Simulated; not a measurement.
# O4H4Ca2Ga, r2SCAN: a self-consistent calculation at fixed positions

Program: an electronic-structure code (development build), plane waves with its own PAW datasets. The cell is a crystal's, with a point defect. It was generated, and needn't be a real material.

## Input

Lengths are in Å, energies in eV and positions fractional. Keys for the starting density, mixing and convergence are left out.

```yaml
crystal:
  lattice:
    - [5.585609, 3.191403, 0.014116]
    - [-1.891413, 3.242573, -0.007527]
    - [0.014807, -0.003343, 5.142795]
  atoms:
    - { symbol: O, position: [0.169105, 0.503002, 0.768677] }
    - { symbol: O, position: [0.665421, 0.986766, 0.763236] }
    - { symbol: O, position: [0.326474, 0.994706, 0.227095] }
    - { symbol: O, position: [0.831422, 0.507508, 0.2358] }
    - { symbol: H, position: [0.171019, 0.505006, 0.565506] }
    - { symbol: H, position: [0.664225, 0.003556, 0.576637] }
    - { symbol: H, position: [0.335742, 0.994775, 0.422973] }
    - { symbol: H, position: [0.836617, 0.496807, 0.423208] }
    - { symbol: Ca, position: [0.001435, 0.998762, 0.003984] }
    - { symbol: Ca, position: [0.5001, 0.498076, 0.998688] }
    - { symbol: Ga, position: [0.639176, 0.581823, 0.507743] }
kpoints:
  mp_grid: { grid: [3, 5, 4], shift: [0.0, 0.5, 0.5] }
magnetization:
  spin_polarized: false
scf:
  occupations: { method: gaussian, width: 0.0672 }
  lower_state_search: "off"
hamiltonian:
  pseudopotentials: { kind: paw }
  xc: r2scan
basis:
  ecutwfc: 500
```

## Result

- Free energy: -9773.5067 eV per cell, -888.5006 eV per atom (its zero depends on the PAW datasets)
- Energy extrapolated to zero smearing: -9773.5005 eV per cell
- Valence electrons: 61
- k-points at the start of the run: 30
- Spin: not polarised

Electrons near each atom are the smooth valence density's integral over a sphere (radii in Å: O 0.95, H 0.66, Ca 1.40, Ga 1.40). The spheres may overlap, only waves up to 11 Å⁻¹ are summed, and the values aren't ionic charges.

| Atom | Electrons |
|---|---|
| O 1 | 5.77 |
| O 2 | 5.91 |
| O 3 | 5.80 |
| O 4 | 5.93 |
| H 5 | 0.88 |
| H 6 | 1.15 |
| H 7 | 0.95 |
| H 8 | 1.24 |
| Ca 9 | 8.41 |
| Ca 10 | 8.58 |
| Ga 11 | 12.96 |

Long-wave Fourier components of the smooth valence density, as its integral over the cell times exp(-iG·r), in electrons:

| h k l | d, Å | Re | Im |
|---|---|---|---|
| 1 0 0 | 6.433 | -7.65 | 8.66 |
| 0 0 1 | 5.143 | 3.97 | 0.45 |
| 1 0 1 | 4.025 | 6.20 | -9.16 |
| 1 0 -1 | 4.008 | 7.20 | -7.70 |
| 0 1 0 | 3.754 | -9.08 | 5.84 |
| 1 -1 0 | 3.255 | 10.8 | -3.58 |
| 1 1 0 | 3.230 | 3.19 | -9.52 |
| 2 0 0 | 3.216 | -0.71 | -9.52 |
| 0 1 -1 | 3.038 | 8.46 | -3.77 |
| 0 1 1 | 3.026 | 7.88 | -5.03 |
| 1 -1 1 | 2.757 | -13.2 | 3.10 |
| 1 -1 -1 | 2.743 | 17.9 | 2.46 |
| 1 1 -1 | 2.736 | 23.7 | 8.76 |
| 1 1 1 | 2.733 | -6.29 | 8.05 |

This state isn't known to be the ground state.
